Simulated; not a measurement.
# SnBrK2Se4, r2SCAN: a self-consistent calculation at fixed positions

Program: an electronic-structure code (development build), plane waves with its own PAW datasets. The cell is a known structure type with other elements put in, at an estimated volume. It was generated, and needn't be a real material.

## Input

Lengths are in Å, energies in eV and positions fractional. Keys for the starting density, mixing and convergence are left out.

```yaml
crystal:
  lattice:
    - [-4.031417, 4.031417, 3.472582]
    - [4.031417, -4.031417, 3.472582]
    - [4.031417, 4.031417, -3.472582]
  atoms:
    - { symbol: Sn, position: [0.5, 0.5, 0.0] }
    - { symbol: Br, position: [0.0, 0.0, 0.0] }
    - { symbol: K, position: [0.5, 0.0, 0.5] }
    - { symbol: K, position: [0.0, 0.5, 0.5] }
    - { symbol: Se, position: [0.5641, 0.5641, 0.6556] }
    - { symbol: Se, position: [0.4359, 0.0915, 0.0] }
    - { symbol: Se, position: [0.9085, 0.9085, 0.3444] }
    - { symbol: Se, position: [0.0915, 0.4359, 0.0] }
kpoints:
  mp_grid: { grid: [4, 4, 3], shift: [0.5, 0.5, 0.0] }
magnetization:
  spin_polarized: false
scf:
  occupations: { method: fermi_dirac }
  lower_state_search: "off"
hamiltonian:
  pseudopotentials: { kind: paw }
  xc: r2scan
basis:
  ecutwfc: 500
```

## Result

- Free energy: -33832.3812 eV per cell, -4229.0477 eV per atom (its zero depends on the PAW datasets)
- Energy extrapolated to zero smearing: -33832.2752 eV per cell
- Valence electrons: 103
- k-points at the start of the run: 16
- Spin: not polarised

Electrons near each atom are the smooth valence density's integral over a sphere (radii in Å: Sn 1.40, Br 1.40, K 1.40, Se 1.40). The spheres may overlap, only waves up to 11 Å⁻¹ are summed, and the values aren't ionic charges.

| Atom | Electrons |
|---|---|
| Sn 1 | 12.29 |
| Br 2 | 6.03 |
| K 3 | 7.82 |
| K 4 | 7.82 |
| Se 5 | 14.98 |
| Se 6 | 14.98 |
| Se 7 | 14.98 |
| Se 8 | 14.98 |

Long-wave Fourier components of the smooth valence density, as its integral over the cell times exp(-iG·r), in electrons:

| h k l | d, Å | Re | Im |
|---|---|---|---|
| 0 0 1 | 5.701 | 14.9 | 0.00 |
| 1 -1 0 | 5.701 | 14.9 | 0.00 |
| 0 1 0 | 5.262 | -8.34 | 0.00 |
| 0 1 -1 | 5.262 | -8.34 | 0.00 |
| 1 0 0 | 5.262 | -8.34 | 0.00 |
| 1 0 -1 | 5.262 | -8.34 | 0.00 |
| 1 -1 1 | 4.031 | -1.99 | 0.00 |
| 1 -1 -1 | 4.031 | -1.99 | 0.00 |
| 1 1 -1 | 3.473 | -23.0 | 0.00 |
| 0 1 1 | 3.200 | -4.37 | -33.1 |
| 0 1 -2 | 3.200 | -4.37 | -33.1 |
| 1 0 1 | 3.200 | -4.37 | -33.1 |
| 1 0 -2 | 3.200 | -4.37 | -33.1 |
| 1 -2 0 | 3.200 | -4.37 | -33.1 |

This state isn't known to be the ground state.
